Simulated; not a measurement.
# Co2Ta2, PBE: a self-consistent calculation at fixed positions

Program: an electronic-structure code (development build), plane waves with its own PAW datasets. The cell is a known structure type with other elements put in, at an estimated volume. It was generated, and needn't be a real material.

## Input

Lengths are in Å, energies in eV and positions fractional. Keys for the starting density, mixing and convergence are left out.

```yaml
crystal:
  lattice:
    - [3.076226, 0.0, 0.0]
    - [0.0, 3.076226, 0.0]
    - [0.0, 0.0, 6.251904]
  atoms:
    - { symbol: Co, position: [0.0, 0.0, 0.0], spin: 2.25, spin_axis: [0.0, 0.0, 1.0] }
    - { symbol: Ta, position: [0.5, 0.5, 0.25] }
    - { symbol: Co, position: [0.0, 0.0, 0.5], spin: 2.25, spin_axis: [0.19419, 0.0, -0.98096] }
    - { symbol: Ta, position: [0.5, 0.5, 0.75] }
kpoints:
  mp_grid: { grid: [6, 6, 3], shift: [0.5, 0.5, 0.0] }
magnetization:
  noncollinear: true
  spin_orbit: false
scf:
  occupations: { method: fermi_dirac, width: 0.086 }
hamiltonian:
  pseudopotentials: { kind: paw }
  xc: pbe
basis:
  ecutwfc: 420
```

## Result

The moments were held by a constraint that the input above leaves out: spin_locking {"lock_directions": true}.

- Free energy: -30117.2912 eV per cell, -7529.3228 eV per atom (its zero depends on the PAW datasets)
- Energy extrapolated to zero smearing: -30117.2487 eV per cell
- Valence electrons: 60
- k-points at the start of the run: 12
- Spin: spinor wavefunctions
- Total spin moment of the cell: about (0.3, 0.0, 0.0) μB

Electrons near each atom are the smooth valence density's integral over a sphere (radii in Å: Co 1.39, Ta 1.40). The spheres may overlap, only waves up to 11 Å⁻¹ are summed, and the values aren't ionic charges. The spin moments are the program's own, under a smooth weight round each atom that overlaps its neighbours', so an atom can show some of a neighbour's spin and they needn't add up to the total.

| Atom | Electrons | Spin moment (x, y, z), μB |
|---|---|---|
| Co 1 | 17.00 | 0.00, 0.00, 1.22 |
| Ta 2 | 11.14 | 0.01, 0.00, 0.00 |
| Co 3 | 17.00 | 0.24, 0.00, -1.20 |
| Ta 4 | 11.14 | 0.01, 0.00, 0.00 |

Long-wave Fourier components of the smooth valence density, as its integral over the cell times exp(-iG·r), in electrons:

| h k l | d, Å | Re | Im |
|---|---|---|---|
| 0 0 2 | 3.126 | 12.0 | 0.00 |
| 0 1 0 | 3.076 | 12.1 | 0.00 |
| 1 0 0 | 3.076 | 12.1 | 0.00 |
| 0 1 2 | 2.193 | 28.7 | 0.00 |
| 0 1 -2 | 2.193 | 28.7 | 0.00 |
| 1 0 2 | 2.193 | 28.7 | 0.00 |
| 1 0 -2 | 2.193 | 28.7 | 0.00 |
| 1 1 0 | 2.175 | 28.4 | 0.00 |
| 1 -1 0 | 2.175 | 28.4 | 0.00 |
| 1 1 2 | 1.786 | 11.7 | 0.00 |
| 1 1 -2 | 1.786 | 11.7 | 0.00 |
| 1 -1 2 | 1.786 | 11.7 | 0.00 |
| 1 -1 -2 | 1.786 | 11.7 | 0.00 |
| 0 0 4 | 1.563 | 18.5 | 0.00 |
